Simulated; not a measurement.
# Ni2FeGeS4, PBE0: a self-consistent calculation at fixed positions

Program: an electronic-structure code (development build), plane waves with its own PAW datasets. The cell is a known structure type with other elements put in, at an estimated volume. It was generated, and needn't be a real material.

## Input

Lengths are in Å, energies in eV and positions fractional. Keys for the starting density, mixing and convergence are left out.

```yaml
crystal:
  lattice:
    - [0.0, 5.300922, 0.0]
    - [5.300922, 0.0, 0.0]
    - [2.650461, 2.650461, -5.231239]
  atoms:
    - { symbol: Ni, position: [0.75, 0.25, 0.5] }
    - { symbol: Ni, position: [0.25, 0.75, 0.5] }
    - { symbol: Fe, position: [0.0, 0.0, 0.0] }
    - { symbol: Ge, position: [0.5, 0.5, 0.0] }
    - { symbol: S, position: [0.1345, 0.1345, 0.249] }
    - { symbol: S, position: [0.8655, 0.3835, 0.751] }
    - { symbol: S, position: [0.6165, 0.6165, 0.249] }
    - { symbol: S, position: [0.3835, 0.8655, 0.751] }
kpoints:
  mp_grid: { grid: [2, 2, 2], shift: [0, 0, 0] }
magnetization:
  spin_polarized: false
scf:
  occupations: { method: fermi_dirac }
hamiltonian:
  pseudopotentials: { kind: paw }
  xc: pbe0
basis:
  ecutwfc: 420
```

## Result

The hybrid ran on the mesh above. Its free energy and density were then corrected to a 4×4×4 mesh, by adding the change that a PBE run showed between the two meshes.

- Free energy: -24060.9875 eV per cell, -3007.6234 eV per atom (its zero depends on the PAW datasets)
- Valence electrons: 90
- k-points at the start of the run: 4
- Spin: not polarised

Electrons near each atom are the smooth valence density's integral over a sphere (radii in Å: Ni 1.38, Fe 1.40, Ge 1.40, S 1.32). The spheres may overlap, only waves up to 11 Å⁻¹ are summed, and the values aren't ionic charges.

| Atom | Electrons |
|---|---|
| Ni 1 | 17.84 |
| Ni 2 | 17.84 |
| Fe 3 | 15.61 |
| Ge 4 | 13.45 |
| S 5 | 5.46 |
| S 6 | 5.46 |
| S 7 | 5.46 |
| S 8 | 5.46 |

Long-wave Fourier components of the smooth valence density, as its integral over the cell times exp(-iG·r), in electrons:

| h k l | d, Å | Re | Im |
|---|---|---|---|
| 0 0 1 | 5.231 | -6.43 | 0.00 |
| 0 1 0 | 4.729 | 1.41 | 0.00 |
| 0 1 1 | 4.729 | 1.41 | 0.00 |
| 1 0 0 | 4.729 | 1.41 | 0.00 |
| 1 0 1 | 4.729 | 1.41 | 0.00 |
| 1 1 1 | 3.748 | -6.59 | 0.00 |
| 1 -1 0 | 3.748 | -6.59 | 0.00 |
| 1 1 0 | 3.047 | 48.6 | -10.6 |
| 1 1 2 | 3.047 | 48.6 | 10.6 |
| 1 -1 1 | 3.047 | 48.6 | -10.6 |
| 1 -1 -1 | 3.047 | 48.6 | 10.6 |
| 0 1 2 | 2.913 | 2.20 | 0.00 |
| 0 1 -1 | 2.913 | 2.20 | 0.00 |
| 1 0 2 | 2.913 | 2.20 | 0.00 |

This state isn't known to be the ground state.
